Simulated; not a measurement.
# B2Co3Zr, PBE: a self-consistent calculation at fixed positions

Program: an electronic-structure code (development build), plane waves with its own PAW datasets. The cell is a known structure type with other elements put in, then strained and with its atoms displaced. It was generated, and needn't be a real material.

## Input

Lengths are in Å, energies in eV and positions fractional. Keys for the starting density, mixing and convergence are left out.

```yaml
crystal:
  lattice:
    - [2.309087, 4.04661, -0.012717]
    - [-2.261235, 4.018983, -0.029719]
    - [0.010665, -0.015368, 3.008036]
  atoms:
    - { symbol: B, position: [0.298912, 0.349725, 0.014059] }
    - { symbol: B, position: [0.653792, 0.680475, 0.024165] }
    - { symbol: Co, position: [0.500285, 0.504405, 0.488704] }
    - { symbol: Co, position: [0.515712, 0.985136, 0.533929] }
    - { symbol: Co, position: [0.016651, 0.497311, 0.501526] }
    - { symbol: Zr, position: [0.040337, 0.957521, 0.059898] }
kpoints:
  mp_grid: { grid: [5, 5, 6], shift: [0.5, 0.0, 0.0] }
magnetization:
  spin_polarized: false
scf:
  occupations: { method: fermi_dirac }
  lower_state_search: "off"
hamiltonian:
  pseudopotentials: { kind: paw }
  xc: pbe
basis:
  ecutwfc: 420
```

## Result

- Free energy: -19876.1077 eV per cell, -3312.6846 eV per atom (its zero depends on the PAW datasets)
- Energy extrapolated to zero smearing: -19876.0712 eV per cell
- Valence electrons: 69
- k-points at the start of the run: 76
- Spin: not polarised

Electrons near each atom are the smooth valence density's integral over a sphere (radii in Å: B 1.15, Co 1.39, Zr 1.40). The spheres may overlap, only waves up to 11 Å⁻¹ are summed, and the values aren't ionic charges.

| Atom | Electrons |
|---|---|
| B 1 | 3.49 |
| B 2 | 3.45 |
| Co 3 | 17.99 |
| Co 4 | 18.06 |
| Co 5 | 18.18 |
| Zr 6 | 10.46 |

Long-wave Fourier components of the smooth valence density, as its integral over the cell times exp(-iG·r), in electrons:

| h k l | d, Å | Re | Im |
|---|---|---|---|
| 1 1 0 | 4.032 | -8.50 | 0.90 |
| 1 0 0 | 3.997 | -8.35 | -2.33 |
| 0 1 0 | 3.956 | -8.69 | 3.77 |
| 0 0 1 | 3.008 | -29.3 | -0.68 |
| 1 1 -1 | 2.423 | 14.0 | 4.08 |
| 0 1 -1 | 2.408 | 14.0 | -1.59 |
| 1 0 1 | 2.405 | 13.3 | -3.97 |
| 1 0 -1 | 2.402 | 14.5 | 1.82 |
| 1 1 1 | 2.399 | 13.7 | -5.43 |
| 0 1 1 | 2.381 | 14.5 | 1.62 |
| 2 1 0 | 2.329 | -5.05 | 0.71 |
| 1 2 0 | 2.305 | -5.19 | -0.05 |
| 1 -1 0 | 2.285 | -5.41 | 2.10 |
| 2 2 0 | 2.016 | 31.4 | -2.32 |

This state isn't known to be the ground state.
